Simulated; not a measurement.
# Sc3OsC4, revPBE: a self-consistent calculation at fixed positions

Program: an electronic-structure code (development build), plane waves with its own PAW datasets. The cell matches entry 4302611 of the Crystallography Open Database, at 0.973 times its volume per atom.

## Input

Lengths are in Å, energies in eV and positions fractional. Keys for the starting density, mixing and convergence are left out.

```yaml
crystal:
  lattice:
    - [0.0, 4.438485, 0.0]
    - [3.29671, 0.0, 0.0]
    - [1.648355, 2.219243, -6.122066]
  atoms:
    - { symbol: Sc, position: [0.5, 0.0, 0.0] }
    - { symbol: Sc, position: [0.19096, 0.19096, 0.61808] }
    - { symbol: Sc, position: [0.80904, 0.80904, 0.38192] }
    - { symbol: Os, position: [0.0, 0.5, 0.0] }
    - { symbol: C, position: [0.53279, 0.37139, 0.25722] }
    - { symbol: C, position: [0.20999, 0.37139, 0.25722] }
    - { symbol: C, position: [0.46721, 0.62861, 0.74278] }
    - { symbol: C, position: [0.79001, 0.62861, 0.74278] }
kpoints:
  mp_grid: { grid: [4, 6, 3], shift: [0.5, 0.5, 0.0] }
magnetization:
  spin_polarized: false
scf:
  occupations: { method: fermi_dirac, width: 0.0238 }
  lower_state_search: "off"
hamiltonian:
  pseudopotentials: { kind: paw }
  xc: revpbe
basis:
  ecutwfc: 420
```

## Result

- Free energy: -18821.3006 eV per cell, -2352.6626 eV per atom (its zero depends on the PAW datasets)
- Energy extrapolated to zero smearing: -18821.2958 eV per cell
- Valence electrons: 65
- k-points at the start of the run: 36
- Spin: not polarised

Electrons near each atom are the smooth valence density's integral over a sphere (radii in Å: Sc 1.40, Os 1.40, C 1.06). The spheres may overlap, only waves up to 11 Å⁻¹ are summed, and the values aren't ionic charges.

| Atom | Electrons |
|---|---|
| Sc 1 | 10.12 |
| Sc 2 | 9.96 |
| Sc 3 | 9.96 |
| Os 4 | 15.22 |
| C 5 | 4.20 |
| C 6 | 4.20 |
| C 7 | 4.20 |
| C 8 | 4.20 |

Long-wave Fourier components of the smooth valence density, as its integral over the cell times exp(-iG·r), in electrons:

| h k l | d, Å | Re | Im |
|---|---|---|---|
| 0 0 1 | 6.122 | 8.73 | 0.00 |
| 1 0 0 | 4.173 | 5.21 | 0.00 |
| 1 0 1 | 4.173 | 5.21 | 0.00 |
| 0 1 0 | 3.183 | -4.99 | 0.00 |
| 0 1 1 | 3.183 | -4.99 | 0.00 |
| 0 0 2 | 3.061 | 7.37 | 0.00 |
| 1 0 2 | 3.004 | -5.00 | 0.00 |
| 1 0 -1 | 3.004 | -5.00 | 0.00 |
| 1 1 1 | 2.647 | 2.21 | 0.00 |
| 1 -1 0 | 2.647 | 2.20 | 0.00 |
| 0 1 2 | 2.565 | -5.84 | 0.00 |
| 0 1 -1 | 2.565 | -5.84 | 0.00 |
| 1 1 0 | 2.429 | -20.1 | 0.00 |
| 1 1 2 | 2.429 | -20.1 | 0.00 |

This state isn't known to be the ground state.
